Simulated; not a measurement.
# Gd2O2S, r2SCAN: a self-consistent calculation at fixed positions

Program: an electronic-structure code (development build), plane waves with its own PAW datasets. The cell matches entry 4004083 of the Crystallography Open Database, at 1.030 times its volume per atom.

## Input

Lengths are in Å, energies in eV and positions fractional. Keys for the starting density, mixing and convergence are left out.

```yaml
crystal:
  lattice:
    - [3.89227009, 0.0, 0.0]
    - [-1.94613505, 3.3708059, 0.0]
    - [0.0, 0.0, 6.73336969]
  atoms:
    - { symbol: Gd, position: [0.33333, 0.66666, 0.2783] }
    - { symbol: Gd, position: [0.66666, 0.33333, 0.7217] }
    - { symbol: O, position: [0.33333, 0.66666, 0.642] }
    - { symbol: O, position: [0.66666, 0.33333, 0.358] }
    - { symbol: S, position: [0.0, 0.0, 0.0] }
kpoints:
  mp_grid: { grid: [5, 5, 3], shift: [0.0, 0.0, 0.0] }
magnetization:
  spin_polarized: false
scf:
  occupations: { method: fermi_dirac }
hamiltonian:
  pseudopotentials: { kind: paw }
  xc: r2scan
basis:
  ecutwfc: 500
```

## Result

- Free energy: -20729.7586 eV per cell, -4145.9517 eV per atom (its zero depends on the PAW datasets)
- Energy extrapolated to zero smearing: -20729.6013 eV per cell
- Valence electrons: 54
- k-points at the start of the run: 38 (the crystal's symmetry wasn't imposed)
- Spin: not polarised

Electrons near each atom are the smooth valence density's integral over a sphere (radii in Å: Gd 1.40, O 0.95, S 1.32). The spheres may overlap, only waves up to 11 Å⁻¹ are summed, and the values aren't ionic charges.

| Atom | Electrons |
|---|---|
| Gd 1 | 15.78 |
| Gd 2 | 15.78 |
| O 3 | 5.71 |
| O 4 | 5.71 |
| S 5 | 5.41 |

Long-wave Fourier components of the smooth valence density, as its integral over the cell times exp(-iG·r), in electrons:

| h k l | d, Å | Re | Im |
|---|---|---|---|
| 0 0 1 | 6.733 | -7.55 | 0.00 |
| 0 1 0 | 3.371 | -13.2 | 0.00 |
| 1 -1 0 | 3.371 | -13.2 | 0.00 |
| 1 0 0 | 3.371 | -13.2 | 0.00 |
| 0 0 2 | 3.367 | -20.3 | 0.00 |
| 0 1 1 | 3.014 | 19.2 | 0.00 |
| 0 1 -1 | 3.014 | -4.22 | 0.00 |
| 1 -1 1 | 3.014 | 19.2 | 0.00 |
| 1 -1 -1 | 3.014 | -4.21 | 0.00 |
| 1 0 1 | 3.014 | -4.20 | 0.00 |
| 1 0 -1 | 3.014 | 19.2 | 0.00 |
| 0 1 2 | 2.382 | 11.5 | 0.00 |
| 0 1 -2 | 2.382 | 8.80 | 0.00 |
| 1 -1 2 | 2.382 | 11.5 | 0.00 |

This state isn't known to be the ground state.
